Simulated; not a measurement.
# InPd2Tb, r2SCAN +U: a self-consistent calculation at fixed positions

Program: an electronic-structure code (development build), plane waves with its own PAW datasets. The cell is a known structure type with other elements put in, then strained and with its atoms displaced. It was generated, and needn't be a real material.

## Input

Lengths are in Å, energies in eV and positions fractional. Keys for the starting density, mixing and convergence are left out.

```yaml
crystal:
  lattice:
    - [-0.047582, 3.38286, 3.424993]
    - [3.36286, -0.053256, 3.430667]
    - [3.259583, 3.285258, 0.050021]
  atoms:
    - { symbol: In, position: [0.914252, 0.994994, 0.046163] }
    - { symbol: Pd, position: [0.217935, 0.29896, 0.251802], spin: 1.0 }
    - { symbol: Pd, position: [0.83038, 0.769321, 0.739094], spin: 1.0 }
    - { symbol: Tb, position: [0.500702, 0.476182, 0.553781], spin: 6.0 }
kpoints:
  mp_grid: { grid: [5, 5, 5], shift: [0.5, 0.5, 0.0] }
magnetization:
  spin_polarized: true
scf:
  occupations: { method: fermi_dirac }
hamiltonian:
  pseudopotentials: { kind: paw }
  xc: r2scan
  hubbard:
    projectors: all-electron-ortho-atomic
    sites:
      - { species: Pd, l: d, u_eff: 0.78 }
      - { species: Tb, l: f, u_eff: 6.05 }
basis:
  ecutwfc: 500
```

## Result

- Free energy: -29541.9551 eV per cell, -7385.4888 eV per atom (its zero depends on the PAW datasets)
- Energy extrapolated to zero smearing: -29541.9209 eV per cell
- Valence electrons: 68
- k-points at the start of the run: 63
- Spin: collinear
- Total spin moment of the cell: about 6.3 μB

Electrons near each atom are the smooth valence density's integral over a sphere (radii in Å: In 1.40, Pd 1.40, Tb 1.40). The spheres may overlap, only waves up to 11 Å⁻¹ are summed, and the values aren't ionic charges. The spin moments are the program's own, from other spheres that don't overlap.

| Atom | Electrons | Spin moment, μB |
|---|---|---|
| In 1 | 11.72 | 0.00 |
| Pd 2 | 17.45 | -0.01 |
| Pd 3 | 17.55 | -0.01 |
| Tb 4 | 16.86 | 6.07 |

Long-wave Fourier components of the smooth valence density, as its integral over the cell times exp(-iG·r), in electrons:

| h k l | d, Å | Re | Im |
|---|---|---|---|
| 0 1 0 | 3.949 | -6.87 | -1.22 |
| 1 0 0 | 3.940 | 3.75 | 3.34 |
| 1 1 1 | 3.865 | -10.2 | 7.13 |
| 0 0 1 | 3.789 | -5.09 | 1.84 |
| 1 1 0 | 3.402 | -3.62 | 15.3 |
| 1 0 1 | 3.358 | -4.24 | 0.85 |
| 0 1 1 | 3.332 | -4.51 | 0.21 |
| 1 -1 0 | 2.421 | 31.8 | 2.58 |
| 2 1 1 | 2.406 | 27.3 | -4.92 |
| 1 2 1 | 2.401 | 31.0 | -8.42 |
| 0 1 -1 | 2.374 | 31.8 | 1.71 |
| 1 0 -1 | 2.361 | 29.4 | 4.27 |
| 1 1 2 | 2.313 | 30.4 | -10.0 |
| 2 0 1 | 2.056 | -13.1 | 8.80 |

This state isn't known to be the ground state. An open f shell has many self-consistent states, and a run often ends in a higher one.
